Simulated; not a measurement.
# V2O6Pb2, PBE +U: a self-consistent calculation at fixed positions

Program: an electronic-structure code (development build), plane waves with its own PAW datasets. The cell is a known structure type with other elements put in, at an estimated volume. It was generated, and needn't be a real material.

## Input

Lengths are in Å, energies in eV and positions fractional. Keys for the starting density, mixing and convergence are left out.

```yaml
crystal:
  lattice:
    - [3.98174448, 0.0, 0.0]
    - [0.0, 3.98174448, 0.0]
    - [0.0, 0.0, 7.96348896]
  atoms:
    - { symbol: V, position: [0.0, 0.0, 0.0], spin: 1.0 }
    - { symbol: V, position: [0.0, 0.0, 0.5], spin: 1.0 }
    - { symbol: O, position: [0.5, 0.0, 0.0] }
    - { symbol: O, position: [0.5, 0.0, 0.5] }
    - { symbol: O, position: [0.0, 0.5, 0.0] }
    - { symbol: O, position: [0.0, 0.5, 0.5] }
    - { symbol: O, position: [0.0, 0.0, 0.25] }
    - { symbol: O, position: [0.0, 0.0, 0.75] }
    - { symbol: Pb, position: [0.5, 0.5, 0.25] }
    - { symbol: Pb, position: [0.5, 0.5, 0.75] }
kpoints:
  mp_grid: { grid: [5, 5, 3], shift: [0.0, 0.0, 0.0] }
magnetization:
  spin_polarized: true
scf:
  occupations: { method: fermi_dirac }
hamiltonian:
  pseudopotentials: { kind: paw }
  xc: pbe
  hubbard:
    projectors: all-electron-ortho-atomic
    sites: [{ species: V, l: d, u_eff: 5.75 }]
basis:
  ecutwfc: 420
```

## Result

- Free energy: -33035.7116 eV per cell, -3303.5712 eV per atom (its zero depends on the PAW datasets)
- Energy extrapolated to zero smearing: -33035.7101 eV per cell
- Valence electrons: 90
- k-points at the start of the run: 38 (the crystal's symmetry wasn't imposed)
- Spin: collinear
- Total spin moment of the cell: about 2.0 μB

Electrons near each atom are the smooth valence density's integral over a sphere (radii in Å: V 1.40, O 0.95, Pb 1.40). The spheres may overlap, only waves up to 11 Å⁻¹ are summed, and the values aren't ionic charges. The spin moments are the program's own, from other spheres that don't overlap.

| Atom | Electrons | Spin moment, μB |
|---|---|---|
| V 1 | 12.70 | 0.94 |
| V 2 | 12.70 | 0.94 |
| O 3 | 5.67 | -0.06 |
| O 4 | 5.67 | -0.06 |
| O 5 | 5.67 | -0.06 |
| O 6 | 5.67 | -0.06 |
| O 7 | 5.67 | -0.05 |
| O 8 | 5.67 | -0.05 |
| Pb 9 | 11.76 | 0.00 |
| Pb 10 | 11.76 | 0.00 |

Long-wave Fourier components of the smooth valence density, as the integral over the cell of the density times exp(-iG·r), in electrons:

| h k l | d, Å | Re | Im |
|---|---|---|---|
| 0 0 2 | 3.982 | 10.5 | 0.00 |
| 0 1 0 | 3.982 | 10.7 | 0.00 |
| 1 0 0 | 3.982 | 10.7 | 0.00 |
| 0 1 2 | 2.816 | 20.7 | 0.00 |
| 0 1 -2 | 2.816 | 20.7 | 0.00 |
| 1 0 2 | 2.816 | 20.7 | 0.00 |
| 1 0 -2 | 2.816 | 20.7 | 0.00 |
| 1 1 0 | 2.816 | 20.7 | 0.00 |
| 1 -1 0 | 2.816 | 20.7 | 0.00 |
| 1 1 1 | 2.655 | 0.11 | 0.00 |
| 1 1 -1 | 2.655 | 0.11 | 0.00 |
| 1 -1 1 | 2.655 | -0.11 | 0.00 |
| 1 -1 -1 | 2.655 | -0.11 | 0.00 |
| 1 1 2 | 2.299 | -19.3 | 0.00 |

This state isn't known to be the ground state.
